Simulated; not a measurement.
# O3Ga2K2, PBE: a self-consistent calculation at fixed positions

Program: an electronic-structure code (development build), plane waves with its own PAW datasets. The cell is a known structure type with other elements put in, at an estimated volume. It was generated, and needn't be a real material.

## Input

Lengths are in Å, energies in eV and positions fractional. Keys for the starting density, mixing and convergence are left out.

```yaml
crystal:
  lattice:
    - [2.850838, 1.645933, 4.537464]
    - [-2.850838, 1.645933, 4.537464]
    - [0.0, -3.291865, 4.537464]
  atoms:
    - { symbol: O, position: [0.0, 0.0, 0.5] }
    - { symbol: O, position: [0.5, 0.0, 0.0] }
    - { symbol: O, position: [0.0, 0.5, 0.0] }
    - { symbol: Ga, position: [0.24013, 0.24013, 0.24013] }
    - { symbol: Ga, position: [0.75987, 0.75987, 0.75987] }
    - { symbol: K, position: [0.0, 0.0, 0.0] }
    - { symbol: K, position: [0.5, 0.5, 0.5] }
kpoints:
  mp_grid: { grid: [4, 4, 4], shift: [0.5, 0.5, 0.5] }
magnetization:
  spin_polarized: false
scf:
  occupations: { method: fermi_dirac }
  lower_state_search: "off"
hamiltonian:
  pseudopotentials: { kind: paw }
  xc: pbe
basis:
  ecutwfc: 420
```

## Result

- Free energy: -12345.1627 eV per cell, -1763.5947 eV per atom (its zero depends on the PAW datasets)
- Energy extrapolated to zero smearing: -12345.1371 eV per cell
- Valence electrons: 62
- k-points at the start of the run: 10
- Spin: not polarised

Electrons near each atom are the smooth valence density's integral over a sphere (radii in Å: O 0.95, Ga 1.40, K 1.40). The spheres may overlap, only waves up to 11 Å⁻¹ are summed, and the values aren't ionic charges.

| Atom | Electrons |
|---|---|
| O 1 | 5.65 |
| O 2 | 5.65 |
| O 3 | 5.65 |
| Ga 4 | 12.44 |
| Ga 5 | 12.44 |
| K 6 | 7.89 |
| K 7 | 7.83 |

Long-wave Fourier components of the smooth valence density, as its integral over the cell times exp(-iG·r), in electrons:

| h k l | d, Å | Re | Im |
|---|---|---|---|
| 0 0 1 | 4.642 | 6.83 | 0.00 |
| 0 1 0 | 4.642 | 6.83 | 0.00 |
| 1 0 0 | 4.642 | 6.83 | 0.00 |
| 1 1 1 | 4.537 | -20.3 | 0.00 |
| 0 1 1 | 3.997 | -13.0 | 0.00 |
| 1 0 1 | 3.997 | -13.0 | 0.00 |
| 1 1 0 | 3.997 | -13.0 | 0.00 |
| 0 1 -1 | 2.851 | 22.8 | 0.00 |
| 1 0 -1 | 2.851 | 22.8 | 0.00 |
| 1 -1 0 | 2.851 | 22.8 | 0.00 |
| 1 1 2 | 2.802 | 22.0 | 0.00 |
| 1 2 1 | 2.802 | 22.0 | 0.00 |
| 2 1 1 | 2.802 | 22.0 | 0.00 |
| 1 1 -1 | 2.429 | -10.4 | 0.00 |

This state isn't known to be the ground state.
